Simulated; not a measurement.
# YbS2Na, B3LYP: a self-consistent calculation at fixed positions

Program: an electronic-structure code (development build), plane waves with its own PAW datasets. The cell is a crystal's, with a point defect. It was generated, and needn't be a real material.

## Input

Lengths are in Å, energies in eV and positions fractional. Keys for the starting density, mixing and convergence are left out.

```yaml
crystal:
  lattice:
    - [3.942216, 3.4e-05, -0.000496]
    - [-1.971078, 3.413705, 0.000796]
    - [-1.971935, 1.138958, 6.647401]
  atoms:
    - { symbol: Yb, position: [0.019378, 0.972642, 0.978363], spin: 1.0 }
    - { symbol: S, position: [0.245338, 0.695474, 0.786672] }
    - { symbol: Na, position: [0.772081, 0.263218, 0.240533] }
    - { symbol: S, position: [0.506965, 0.580444, 0.475471] }
kpoints:
  mp_grid: { grid: [5, 5, 3], shift: [0, 0, 0] }
magnetization:
  spin_polarized: true
scf:
  occupations: { method: gaussian, width: 0.0673 }
hamiltonian:
  pseudopotentials: { kind: paw }
  xc: b3lyp
basis:
  ecutwfc: 420
```

## Result

- Free energy: -17110.9519 eV per cell, -4277.7380 eV per atom (its zero depends on the PAW datasets)
- Energy extrapolated to zero smearing: -17110.9519 eV per cell
- Valence electrons: 45
- k-points at the start of the run: 38
- Spin: collinear
- Total spin moment of the cell: about 1.0 μB

Electrons near each atom are the smooth valence density's integral over a sphere (radii in Å: Yb 1.40, S 1.32, Na 1.40). The spheres may overlap, only waves up to 11 Å⁻¹ are summed, and the values aren't ionic charges. The spin moments are the program's own, from other spheres that don't overlap.

| Atom | Electrons | Spin moment, μB |
|---|---|---|
| Yb 1 | 22.29 | 0.05 |
| S 2 | 5.40 | 0.14 |
| Na 3 | 8.45 | 0.00 |
| S 4 | 5.08 | 0.54 |

Long-wave Fourier components of the smooth valence density, as the integral over the cell of the density times exp(-iG·r), in electrons:

| h k l | d, Å | Re | Im |
|---|---|---|---|
| 0 0 1 | 6.647 | 18.0 | -0.97 |
| 1 -1 -1 | 3.365 | 12.3 | -11.9 |
| 1 0 0 | 3.365 | 15.3 | 1.57 |
| 0 1 0 | 3.365 | 12.9 | 0.66 |
| 0 0 2 | 3.324 | 10.2 | 6.56 |
| 0 1 1 | 3.230 | 9.32 | 4.18 |
| 1 0 -1 | 3.230 | 10.0 | -4.53 |
| 1 -1 0 | 3.229 | 9.46 | -2.20 |
| 1 -1 -2 | 2.817 | 24.7 | -8.85 |
| 1 0 1 | 2.817 | 26.9 | -0.62 |
| 0 1 -1 | 2.816 | 25.9 | -0.28 |
| 0 1 2 | 2.594 | 11.3 | 11.1 |
| 1 0 -2 | 2.594 | 9.59 | -9.36 |
| 1 -1 1 | 2.593 | 12.3 | 1.09 |

This state isn't known to be the ground state.
